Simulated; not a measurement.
# S10Tl3Er3, r2SCAN: a self-consistent calculation at fixed positions

Program: an electronic-structure code (development build), plane waves with its own PAW datasets. The system is an isolated atom, molecule or cluster in a periodic box.

## Input

Lengths are in Å, energies in eV and positions fractional. Keys for the starting density, mixing and convergence are left out.

```yaml
crystal:
  lattice:
    - [15.210314, 0.0, 0.0]
    - [0.0, 14.954868, 0.0]
    - [0.0, 0.0, 15.27189]
  atoms:
    - { symbol: S, position: [0.29807441, 0.66222792, 0.534580823] }
    - { symbol: Tl, position: [0.491893367, 0.70976498, 0.462238031] }
    - { symbol: S, position: [0.367287729, 0.493774445, 0.715789842] }
    - { symbol: S, position: [0.513411399, 0.693286752, 0.674863382] }
    - { symbol: S, position: [0.285360743, 0.458012559, 0.364083564] }
    - { symbol: Tl, position: [0.486906415, 0.522711236, 0.284210158] }
    - { symbol: S, position: [0.35151868, 0.290870727, 0.528889129] }
    - { symbol: S, position: [0.489611346, 0.495842361, 0.508656008] }
    - { symbol: Tl, position: [0.7013119, 0.550052734, 0.429353716] }
    - { symbol: Er, position: [0.329354372, 0.47798334, 0.531301119] }
    - { symbol: S, position: [0.571008565, 0.328932517, 0.665900984] }
    - { symbol: S, position: [0.714639257, 0.52242225, 0.636380674] }
    - { symbol: Er, position: [0.531914815, 0.512255065, 0.675397905] }
    - { symbol: S, position: [0.486294691, 0.29023502, 0.322001271] }
    - { symbol: S, position: [0.701797467, 0.335308072, 0.468600342] }
    - { symbol: Er, position: [0.529777278, 0.313437414, 0.501042466] }
kpoints:
  mp_grid: { grid: [1, 1, 1], shift: [0.0, 0.0, 0.0] }
magnetization:
  spin_polarized: false
scf:
  occupations: { method: fermi_dirac }
  lower_state_search: standard
hamiltonian:
  pseudopotentials: { kind: paw }
  xc: r2scan
basis:
  ecutwfc: 500
```

## Result

- Free energy: -79724.6570 eV per cell, -4982.7911 eV per atom (its zero depends on the PAW datasets)
- Energy extrapolated to zero smearing: -79723.9446 eV per cell
- Valence electrons: 165
- k-points at the start of the run: 1
- Spin: not polarised

Electrons near each atom are the smooth valence density's integral over a sphere (radii in Å: S 1.32, Tl 1.40, Er 1.40). The spheres may overlap, only waves up to 11 Å⁻¹ are summed, and the values aren't ionic charges.

| Atom | Electrons |
|---|---|
| S 1 | 4.95 |
| Tl 2 | 11.10 |
| S 3 | 5.10 |
| S 4 | 4.98 |
| S 5 | 4.99 |
| Tl 6 | 11.07 |
| S 7 | 5.04 |
| S 8 | 5.42 |
| Tl 9 | 11.09 |
| Er 10 | 19.92 |
| S 11 | 5.09 |
| S 12 | 4.94 |
| Er 13 | 19.90 |
| S 14 | 4.93 |
| S 15 | 4.99 |
| Er 16 | 19.87 |

Long-wave Fourier components of the smooth valence density, as its integral over the cell times exp(-iG·r), in electrons:

| h k l | d, Å | Re | Im |
|---|---|---|---|
| 0 0 1 | 15.272 | -119 | 15.4 |
| 1 0 0 | 15.210 | -117 | -7.41 |
| 0 1 0 | 14.955 | -115 | -15.6 |
| 1 0 1 | 10.777 | 79.2 | -6.19 |
| 1 0 -1 | 10.777 | 80.4 | 20.6 |
| 0 1 1 | 10.685 | 75.3 | 0.31 |
| 0 1 -1 | 10.685 | 81.1 | 29.4 |
| 1 1 0 | 10.664 | 78.9 | 19.9 |
| 1 -1 0 | 10.664 | 75.4 | -5.47 |
| 1 1 1 | 8.743 | -47.6 | -3.88 |
| 1 1 -1 | 8.743 | -53.0 | -33.8 |
| 1 -1 1 | 8.743 | -47.4 | 16.8 |
| 1 -1 -1 | 8.743 | -44.0 | -5.20 |
| 0 0 2 | 7.636 | 38.3 | -15.0 |

This state isn't known to be the ground state.
